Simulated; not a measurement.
# Co4Ge4, PBE: a self-consistent calculation at fixed positions

Program: an electronic-structure code (development build), plane waves with its own PAW datasets. The cell is a known structure type with other elements put in, then strained and with its atoms displaced. It was generated, and needn't be a real material.

## Input

Lengths are in Å, energies in eV and positions fractional. Keys for the starting density, mixing and convergence are left out.

```yaml
crystal:
  lattice:
    - [6.096344, -0.002998, -0.131369]
    - [-0.002678, 5.467025, 0.069915]
    - [-0.072994, 0.043486, 3.341026]
  atoms:
    - { symbol: Co, position: [0.196787, 0.005981, 0.254753] }
    - { symbol: Co, position: [0.809767, 0.993427, 0.758362] }
    - { symbol: Co, position: [0.694563, 0.491919, 0.760621] }
    - { symbol: Co, position: [0.307956, 0.509084, 0.238003] }
    - { symbol: Ge, position: [0.590472, 0.180044, 0.245391] }
    - { symbol: Ge, position: [0.413642, 0.817032, 0.765765] }
    - { symbol: Ge, position: [0.097491, 0.321301, 0.760799] }
    - { symbol: Ge, position: [0.915088, 0.674691, 0.242309] }
kpoints:
  mp_grid: { grid: [3, 4, 5], shift: [0.5, 0.5, 0.5] }
magnetization:
  spin_polarized: false
scf:
  occupations: { method: fermi_dirac }
  lower_state_search: "off"
hamiltonian:
  pseudopotentials: { kind: paw }
  xc: pbe
basis:
  ecutwfc: 420
```

## Result

- Free energy: -37685.6784 eV per cell, -4710.7098 eV per atom (its zero depends on the PAW datasets)
- Energy extrapolated to zero smearing: -37685.5613 eV per cell
- Valence electrons: 124
- k-points at the start of the run: 30
- Spin: not polarised

Electrons near each atom are the smooth valence density's integral over a sphere (radii in Å: Co 1.39, Ge 1.40). The spheres may overlap, only waves up to 11 Å⁻¹ are summed, and the values aren't ionic charges.

| Atom | Electrons |
|---|---|
| Co 1 | 16.89 |
| Co 2 | 16.86 |
| Co 3 | 16.88 |
| Co 4 | 16.93 |
| Ge 5 | 13.17 |
| Ge 6 | 13.18 |
| Ge 7 | 13.22 |
| Ge 8 | 13.20 |

Long-wave Fourier components of the smooth valence density, as its integral over the cell times exp(-iG·r), in electrons:

| h k l | d, Å | Re | Im |
|---|---|---|---|
| 1 0 0 | 6.092 | -0.29 | -0.69 |
| 0 1 0 | 5.466 | -0.65 | 0.11 |
| 1 -1 0 | 4.069 | 3.39 | 0.00 |
| 1 1 0 | 4.068 | 3.89 | 0.21 |
| 0 0 1 | 3.338 | 4.72 | -0.07 |
| 2 0 0 | 3.046 | -22.0 | 0.24 |
| 1 0 -1 | 2.982 | 26.0 | 0.24 |
| 0 1 1 | 2.882 | -1.38 | 0.51 |
| 1 0 1 | 2.875 | -26.7 | 0.53 |
| 0 1 -1 | 2.817 | -1.61 | 0.46 |
| 0 2 0 | 2.733 | 24.8 | -0.56 |
| 2 -1 0 | 2.661 | 30.6 | -1.16 |
| 2 1 0 | 2.661 | -30.6 | 1.78 |
| 1 -1 -1 | 2.644 | 26.6 | -0.03 |

This state isn't known to be the ground state.
